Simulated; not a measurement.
# Yb2S6La2, PBE: a self-consistent calculation at fixed positions

Program: an electronic-structure code (development build), plane waves with its own PAW datasets. The cell is strained, with displaced atoms. It was generated, and needn't be a real material.

## Input

Lengths are in Å, energies in eV and positions fractional. Keys for the starting density, mixing and convergence are left out.

```yaml
crystal:
  lattice:
    - [3.93341, 0.017988, -0.014827]
    - [1.937751, -6.450171, -0.005327]
    - [0.035952, 0.003144, -9.591394]
  atoms:
    - { symbol: Yb, position: [0.905636, 0.010148, 0.029455] }
    - { symbol: Yb, position: [0.997046, 0.010828, 0.490611] }
    - { symbol: S, position: [0.323327, 0.279296, 0.941845] }
    - { symbol: S, position: [0.695668, 0.719485, 0.446374] }
    - { symbol: S, position: [0.650917, 0.74502, 0.04321] }
    - { symbol: S, position: [0.405588, 0.306728, 0.556016] }
    - { symbol: S, position: [0.124398, 0.879304, 0.73677] }
    - { symbol: S, position: [0.982497, 0.156056, 0.26599] }
    - { symbol: La, position: [0.755598, 0.550729, 0.793665] }
    - { symbol: La, position: [0.263659, 0.473255, 0.221092] }
kpoints:
  mp_grid: { grid: [5, 3, 2], shift: [0.5, 0.5, 0.5] }
magnetization:
  spin_polarized: false
scf:
  occupations: { method: fermi_dirac }
  lower_state_search: "off"
hamiltonian:
  pseudopotentials: { kind: paw }
  xc: pbe
basis:
  ecutwfc: 420
```

## Result

- Free energy: -45519.3286 eV per cell, -4551.9329 eV per atom (its zero depends on the PAW datasets)
- Energy extrapolated to zero smearing: -45519.1049 eV per cell
- Valence electrons: 106
- k-points at the start of the run: 15
- Spin: not polarised

Electrons near each atom are the smooth valence density's integral over a sphere (radii in Å: Yb 1.40, S 1.32, La 1.40). The spheres may overlap, only waves up to 11 Å⁻¹ are summed, and the values aren't ionic charges.

| Atom | Electrons |
|---|---|
| Yb 1 | 22.26 |
| Yb 2 | 22.19 |
| S 3 | 5.40 |
| S 4 | 5.23 |
| S 5 | 5.58 |
| S 6 | 5.19 |
| S 7 | 5.35 |
| S 8 | 5.59 |
| La 9 | 8.15 |
| La 10 | 8.13 |

Long-wave Fourier components of the smooth valence density, as its integral over the cell times exp(-iG·r), in electrons:

| h k l | d, Å | Re | Im |
|---|---|---|---|
| 0 0 1 | 9.591 | 3.02 | -5.10 |
| 0 1 0 | 6.459 | 29.6 | -2.03 |
| 0 1 -1 | 5.359 | 2.40 | 4.94 |
| 0 1 1 | 5.356 | -7.76 | -3.69 |
| 0 0 2 | 4.796 | 31.5 | -3.00 |
| 0 1 -2 | 3.852 | 39.1 | 3.57 |
| 0 1 2 | 3.849 | 37.7 | -7.22 |
| 1 0 0 | 3.772 | 31.6 | 9.64 |
| 1 1 0 | 3.753 | 27.9 | 7.53 |
| 1 0 1 | 3.519 | -5.07 | 3.91 |
| 1 1 1 | 3.503 | 0.17 | 4.60 |
| 1 0 -1 | 3.502 | -1.81 | 13.4 |
| 1 1 -1 | 3.487 | -10.9 | 11.5 |
| 0 2 0 | 3.229 | 29.7 | -3.71 |

This state isn't known to be the ground state.
